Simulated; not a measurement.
# Sc2Fe2O6, a composed functional: a self-consistent calculation at fixed positions

Program: an electronic-structure code (development build), plane waves with its own PAW datasets. The cell is a slab in vacuum. It was generated, and needn't be a real material.

## Input

Lengths are in Å, energies in eV and positions fractional. Keys for the starting density, mixing and convergence are left out.

```yaml
crystal:
  lattice:
    - [5.684496, 0.0, 0.0]
    - [-2.670613, 4.503138, 0.0]
    - [0.0, 0.0, 11.581205]
  atoms:
    - { symbol: Sc, position: [0.421613, 0.456036, 0.276598] }
    - { symbol: Sc, position: [0.08335, 0.831838, 0.073622] }
    - { symbol: Fe, position: [0.846415, 0.21434, 0.1828] }
    - { symbol: Fe, position: [0.477083, 0.506973, 0.002277] }
    - { symbol: O, position: [0.044173, 0.472328, 0.359369] }
    - { symbol: O, position: [0.105917, 0.044412, 0.256462] }
    - { symbol: O, position: [0.208396, 0.537569, 0.132619] }
    - { symbol: O, position: [0.69062, 0.462375, 0.161608] }
    - { symbol: O, position: [0.779449, 0.967929, 0.063965] }
    - { symbol: O, position: [0.588072, 0.932425, 0.326747] }
kpoints:
  mp_grid: { grid: [4, 4, 1], shift: [0.5, 0.5, 0.0] }
magnetization:
  spin_polarized: false
scf:
  occupations: { method: cold, width: 0.1533 }
  lower_state_search: "off"
hamiltonian:
  pseudopotentials: { kind: paw }
  xc: { exchange: b88, correlation: lda }
basis:
  ecutwfc: 420
```

## Result

- Free energy: -16811.7584 eV per cell, -1681.1758 eV per atom (its zero depends on the PAW datasets)
- Energy extrapolated to zero smearing: -16811.7652 eV per cell
- Valence electrons: 90
- k-points at the start of the run: 8
- Spin: not polarised

Electrons near each atom are the smooth valence density's integral over a sphere (radii in Å: Sc 1.40, Fe 1.40, O 0.95). The spheres may overlap, only waves up to 11 Å⁻¹ are summed, and the values aren't ionic charges.

| Atom | Electrons |
|---|---|
| Sc 1 | 9.74 |
| Sc 2 | 9.47 |
| Fe 3 | 16.10 |
| Fe 4 | 15.10 |
| O 5 | 5.30 |
| O 6 | 5.55 |
| O 7 | 5.65 |
| O 8 | 5.67 |
| O 9 | 5.62 |
| O 10 | 5.38 |

Long-wave Fourier components of the smooth valence density, as the integral over the cell of the density times exp(-iG·r), in electrons:

| h k l | d, Å | Re | Im |
|---|---|---|---|
| 0 0 1 | 11.581 | 35.0 | -56.9 |
| 0 0 2 | 5.791 | -7.21 | -19.6 |
| 1 0 0 | 4.889 | -0.49 | 4.29 |
| 1 -1 0 | 4.724 | 9.58 | 15.4 |
| 1 0 1 | 4.504 | 1.39 | -3.47 |
| 1 0 -1 | 4.504 | -8.26 | 10.2 |
| 0 1 0 | 4.503 | -14.4 | -6.75 |
| 1 -1 1 | 4.374 | 24.6 | 2.78 |
| 1 -1 -1 | 4.374 | 1.42 | -1.53 |
| 0 1 1 | 4.197 | -18.4 | 6.38 |
| 0 1 -1 | 4.197 | 2.61 | -1.62 |
| 0 0 3 | 3.860 | 8.38 | -2.68 |
| 1 0 2 | 3.736 | -0.33 | -14.5 |
| 1 0 -2 | 3.736 | -16.6 | 7.09 |

This state isn't known to be the ground state. Spin polarisation was switched off, and a magnetic state may lie much lower.
